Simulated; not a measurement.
# SbMg2, PBEsol: a self-consistent calculation at fixed positions

Program: an electronic-structure code (development build), plane waves with its own PAW datasets. The cell is a known structure type with other elements put in, at an estimated volume. It was generated, and needn't be a real material.

## Input

Lengths are in Å, energies in eV and positions fractional. Keys for the starting density, mixing and convergence are left out.

```yaml
crystal:
  lattice:
    - [0.0, 3.39028, 3.39028]
    - [3.39028, 0.0, 3.39028]
    - [3.39028, 3.39028, 0.0]
  atoms:
    - { symbol: Sb, position: [0.0, 0.0, 0.0] }
    - { symbol: Mg, position: [0.25, 0.25, 0.25] }
    - { symbol: Mg, position: [0.75, 0.75, 0.75] }
kpoints:
  mp_grid: { grid: [5, 5, 5], shift: [0.0, 0.0, 0.0] }
magnetization:
  spin_polarized: false
scf:
  occupations: { method: fermi_dirac }
  lower_state_search: "off"
hamiltonian:
  pseudopotentials: { kind: paw }
  xc: pbesol
basis:
  ecutwfc: 420
```

## Result

- Free energy: -10232.7885 eV per cell, -3410.9295 eV per atom (its zero depends on the PAW datasets)
- Energy extrapolated to zero smearing: -10232.7572 eV per cell
- Valence electrons: 35
- k-points at the start of the run: 10
- Spin: not polarised

Electrons near each atom are the smooth valence density's integral over a sphere (radii in Å: Sb 1.40, Mg 1.40). The spheres may overlap, only waves up to 11 Å⁻¹ are summed, and the values aren't ionic charges.

| Atom | Electrons |
|---|---|
| Sb 1 | 13.24 |
| Mg 2 | 8.89 |
| Mg 3 | 8.89 |

Long-wave Fourier components of the smooth valence density, as its integral over the cell times exp(-iG·r), in electrons:

| h k l | d, Å | Re | Im |
|---|---|---|---|
| 0 1 0 | 3.915 | 10.7 | 0.00 |
| 1 0 0 | 3.915 | 10.7 | 0.00 |
| 1 1 1 | 3.915 | 10.7 | 0.00 |
| 0 0 1 | 3.915 | 10.7 | 0.00 |
| 0 1 1 | 3.390 | -5.04 | 0.00 |
| 1 0 1 | 3.390 | -5.04 | 0.00 |
| 1 1 0 | 3.390 | -5.04 | 0.00 |
| 1 2 1 | 2.397 | 19.9 | 0.00 |
| 2 1 1 | 2.397 | 19.9 | 0.00 |
| 0 1 -1 | 2.397 | 19.9 | 0.00 |
| 1 0 -1 | 2.397 | 19.9 | 0.00 |
| 1 1 2 | 2.397 | 19.9 | 0.00 |
| 1 -1 0 | 2.397 | 19.9 | 0.00 |
| 0 2 1 | 2.044 | 5.91 | 0.00 |

This state isn't known to be the ground state.
